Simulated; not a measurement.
# O6Li6Te, r2SCAN: a self-consistent calculation at fixed positions

Program: an electronic-structure code (development build), plane waves with its own PAW datasets. The cell matches entry 1536623 of the Crystallography Open Database, at 0.974 times its volume per atom.

## Input

Lengths are in Å, energies in eV and positions fractional. Keys for the starting density, mixing and convergence are left out.

```yaml
crystal:
  lattice:
    - [3.925367, 2.266314, 2.301196]
    - [-3.925367, 2.266314, 2.301196]
    - [0.0, -4.532627, 2.301196]
  atoms:
    - { symbol: O, position: [0.9366, 0.2212, 0.3198] }
    - { symbol: O, position: [0.3198, 0.9366, 0.2212] }
    - { symbol: O, position: [0.2212, 0.3198, 0.9366] }
    - { symbol: O, position: [0.0634, 0.7788, 0.6802] }
    - { symbol: O, position: [0.6802, 0.0634, 0.7788] }
    - { symbol: O, position: [0.7788, 0.6802, 0.0634] }
    - { symbol: Li, position: [0.5912, 0.2941, 0.0876] }
    - { symbol: Li, position: [0.0876, 0.5912, 0.2941] }
    - { symbol: Li, position: [0.2941, 0.0876, 0.5912] }
    - { symbol: Li, position: [0.4088, 0.7059, 0.9124] }
    - { symbol: Li, position: [0.9124, 0.4088, 0.7059] }
    - { symbol: Li, position: [0.7059, 0.9124, 0.4088] }
    - { symbol: Te, position: [0.0, 0.0, 0.0] }
kpoints:
  mp_grid: { grid: [4, 4, 4], shift: [0.5, 0.5, 0.5] }
magnetization:
  spin_polarized: false
scf:
  occupations: { method: fermi_dirac }
  lower_state_search: "off"
hamiltonian:
  pseudopotentials: { kind: paw }
  xc: r2scan
basis:
  ecutwfc: 500
```

## Result

- Free energy: -11646.9715 eV per cell, -895.9209 eV per atom (its zero depends on the PAW datasets)
- Energy extrapolated to zero smearing: -11646.9715 eV per cell
- Valence electrons: 70
- k-points at the start of the run: 12
- Spin: not polarised

Electrons near each atom are the smooth valence density's integral over a sphere (radii in Å: O 0.95, Li 1.40, Te 1.40). The spheres may overlap, only waves up to 11 Å⁻¹ are summed, and the values aren't ionic charges.

| Atom | Electrons |
|---|---|
| O 1 | 5.83 |
| O 2 | 5.83 |
| O 3 | 5.83 |
| O 4 | 5.83 |
| O 5 | 5.83 |
| O 6 | 5.83 |
| Li 7 | 3.65 |
| Li 8 | 3.65 |
| Li 9 | 3.65 |
| Li 10 | 3.65 |
| Li 11 | 3.65 |
| Li 12 | 3.65 |
| Te 13 | 15.55 |

Long-wave Fourier components of the smooth valence density, as its integral over the cell times exp(-iG·r), in electrons:

| h k l | d, Å | Re | Im |
|---|---|---|---|
| 0 0 1 | 4.844 | 18.6 | 0.00 |
| 0 1 0 | 4.844 | 18.6 | 0.00 |
| 1 0 0 | 4.844 | 18.6 | 0.00 |
| 1 -1 0 | 3.925 | 4.98 | 0.00 |
| 0 1 -1 | 3.925 | 4.98 | 0.00 |
| 1 0 -1 | 3.925 | 4.98 | 0.00 |
| 0 1 1 | 3.078 | 3.27 | 0.00 |
| 1 0 1 | 3.078 | 3.27 | 0.00 |
| 1 1 0 | 3.078 | 3.27 | 0.00 |
| 1 -1 1 | 3.050 | 15.0 | 0.00 |
| 1 -1 -1 | 3.050 | 15.0 | 0.00 |
| 1 1 -1 | 3.050 | 15.0 | 0.00 |
| 0 0 2 | 2.422 | 0.72 | 0.00 |
| 0 2 0 | 2.422 | 0.72 | 0.00 |

This state isn't known to be the ground state.
